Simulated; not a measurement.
# Ca4Si6Ag2, RPBE: a self-consistent calculation at fixed positions

Program: an electronic-structure code (development build), plane waves with its own PAW datasets. The cell is strained, with displaced atoms. It was generated, and needn't be a real material.

## Input

Lengths are in Å, energies in eV and positions fractional. Keys for the starting density, mixing and convergence are left out.

```yaml
crystal:
  lattice:
    - [-4.47998, 7.557882, -0.189893]
    - [4.185991, -0.28395, 4.334158]
    - [4.119892, 7.349826, -0.409058]
  atoms:
    - { symbol: Ca, position: [0.247784, 0.511467, 0.728616] }
    - { symbol: Ca, position: [0.784104, 0.558828, 0.214599] }
    - { symbol: Ca, position: [0.201459, 0.436328, 0.282454] }
    - { symbol: Ca, position: [0.728645, 0.488538, 0.770621] }
    - { symbol: Si, position: [0.894638, 0.010373, 0.284354] }
    - { symbol: Si, position: [0.12634, 0.974479, 0.735572] }
    - { symbol: Si, position: [0.690055, 0.044574, 0.12758] }
    - { symbol: Si, position: [0.307092, 0.002783, 0.858995] }
    - { symbol: Si, position: [0.146648, 0.034637, 0.159817] }
    - { symbol: Si, position: [0.851864, 0.020729, 0.804813] }
    - { symbol: Ag, position: [0.63516, 0.990603, 0.692378] }
    - { symbol: Ag, position: [0.340997, 0.008733, 0.338639] }
kpoints:
  mp_grid: { grid: [3, 4, 3], shift: [0.5, 0.0, 0.5] }
magnetization:
  spin_polarized: false
scf:
  occupations: { method: methfessel_paxton, width: 0.0839 }
  lower_state_search: "off"
hamiltonian:
  pseudopotentials: { kind: paw }
  xc: rpbe
basis:
  ecutwfc: 420
```

## Result

- Free energy: -26316.0869 eV per cell, -2193.0072 eV per atom (its zero depends on the PAW datasets)
- Energy extrapolated to zero smearing: -26316.0864 eV per cell
- Valence electrons: 102
- k-points at the start of the run: 19
- Spin: not polarised

Electrons near each atom are the smooth valence density's integral over a sphere (radii in Å: Ca 1.40, Si 1.40, Ag 1.40). The spheres may overlap, only waves up to 11 Å⁻¹ are summed, and the values aren't ionic charges.

| Atom | Electrons |
|---|---|
| Ca 1 | 8.39 |
| Ca 2 | 8.47 |
| Ca 3 | 8.42 |
| Ca 4 | 8.36 |
| Si 5 | 3.76 |
| Si 6 | 3.45 |
| Si 7 | 3.18 |
| Si 8 | 3.46 |
| Si 9 | 3.92 |
| Si 10 | 3.41 |
| Ag 11 | 18.12 |
| Ag 12 | 18.07 |

Long-wave Fourier components of the smooth valence density, as its integral over the cell times exp(-iG·r), in electrons:

| h k l | d, Å | Re | Im |
|---|---|---|---|
| 1 0 1 | 7.428 | -12.2 | 0.19 |
| 0 0 1 | 5.874 | -9.24 | 2.14 |
| 1 0 0 | 5.785 | -11.2 | -1.69 |
| 1 -1 0 | 5.753 | -12.0 | -1.54 |
| 0 1 1 | 5.397 | -12.8 | 0.87 |
| 0 1 0 | 4.428 | 16.6 | -1.40 |
| 1 -1 -1 | 4.292 | 26.4 | 2.20 |
| 2 -1 1 | 4.005 | 24.9 | -1.77 |
| 1 -1 1 | 3.950 | -12.3 | -6.93 |
| 1 0 2 | 3.942 | 25.3 | -3.51 |
| 2 0 1 | 3.863 | 25.8 | -0.45 |
| 2 -1 0 | 3.802 | 13.5 | 1.00 |
| 2 0 2 | 3.714 | 2.82 | 3.89 |
| 1 1 1 | 3.673 | -10.1 | 5.39 |

This state isn't known to be the ground state.
